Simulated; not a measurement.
# Br6K2Ca, a composed functional: a self-consistent calculation at fixed positions

Program: an electronic-structure code (development build), plane waves with its own PAW datasets. The cell is a known structure type with other elements put in, then strained and with its atoms displaced. It was generated, and needn't be a real material.

## Input

Lengths are in Å, energies in eV and positions fractional. Keys for the starting density, mixing and convergence are left out.

```yaml
crystal:
  lattice:
    - [-0.051356, 5.36035, 5.338604]
    - [5.368559, -0.072492, 5.35974]
    - [5.32974, 5.342667, -0.033672]
  atoms:
    - { symbol: Br, position: [0.721825, 0.250005, 0.264022] }
    - { symbol: Br, position: [0.245672, 0.801595, 0.219172] }
    - { symbol: Br, position: [0.241474, 0.752198, 0.771356] }
    - { symbol: Br, position: [0.770025, 0.242744, 0.736277] }
    - { symbol: Br, position: [0.258959, 0.193467, 0.776968] }
    - { symbol: Br, position: [0.739373, 0.73633, 0.256838] }
    - { symbol: K, position: [0.239656, 0.209503, 0.290585] }
    - { symbol: K, position: [0.737201, 0.743378, 0.752204] }
    - { symbol: Ca, position: [0.008826, 0.992679, 0.000783] }
kpoints:
  mp_grid: { grid: [3, 3, 3], shift: [0.5, 0.5, 0.5] }
magnetization:
  spin_polarized: false
scf:
  occupations: { method: fermi_dirac }
  lower_state_search: "off"
hamiltonian:
  pseudopotentials: { kind: paw }
  xc: { exchange: rpbe, correlation: pbe }
basis:
  ecutwfc: 420
```

## Result

- Free energy: -21652.1180 eV per cell, -2405.7909 eV per atom (its zero depends on the PAW datasets)
- Energy extrapolated to zero smearing: -21651.9153 eV per cell
- Valence electrons: 70
- k-points at the start of the run: 14
- Spin: not polarised

Electrons near each atom are the smooth valence density's integral over a sphere (radii in Å: Br 1.40, K 1.40, Ca 1.40). The spheres may overlap, only waves up to 11 Å⁻¹ are summed, and the values aren't ionic charges.

| Atom | Electrons |
|---|---|
| Br 1 | 6.00 |
| Br 2 | 6.10 |
| Br 3 | 6.08 |
| Br 4 | 6.02 |
| Br 5 | 6.10 |
| Br 6 | 5.99 |
| K 7 | 7.78 |
| K 8 | 7.78 |
| Ca 9 | 8.93 |

Long-wave Fourier components of the smooth valence density, as its integral over the cell times exp(-iG·r), in electrons:

| h k l | d, Å | Re | Im |
|---|---|---|---|
| 0 1 0 | 6.259 | 13.7 | 0.66 |
| 1 0 0 | 6.226 | 7.69 | -0.59 |
| 0 0 1 | 6.199 | 8.18 | 0.19 |
| 1 1 1 | 6.147 | 9.19 | -0.01 |
| 1 0 1 | 5.387 | 4.73 | -1.61 |
| 0 1 1 | 5.374 | 4.46 | 2.64 |
| 1 1 0 | 5.366 | 5.03 | -6.44 |
| 1 -1 0 | 3.837 | 10.5 | -5.04 |
| 0 1 -1 | 3.821 | 10.9 | 4.11 |
| 1 0 -1 | 3.802 | 10.3 | -2.15 |
| 1 2 1 | 3.792 | 10.4 | -1.09 |
| 2 1 1 | 3.782 | 10.4 | 2.14 |
| 1 1 2 | 3.773 | 10.5 | -0.43 |
| 1 -1 1 | 3.270 | 2.61 | -1.15 |

This state isn't known to be the ground state.
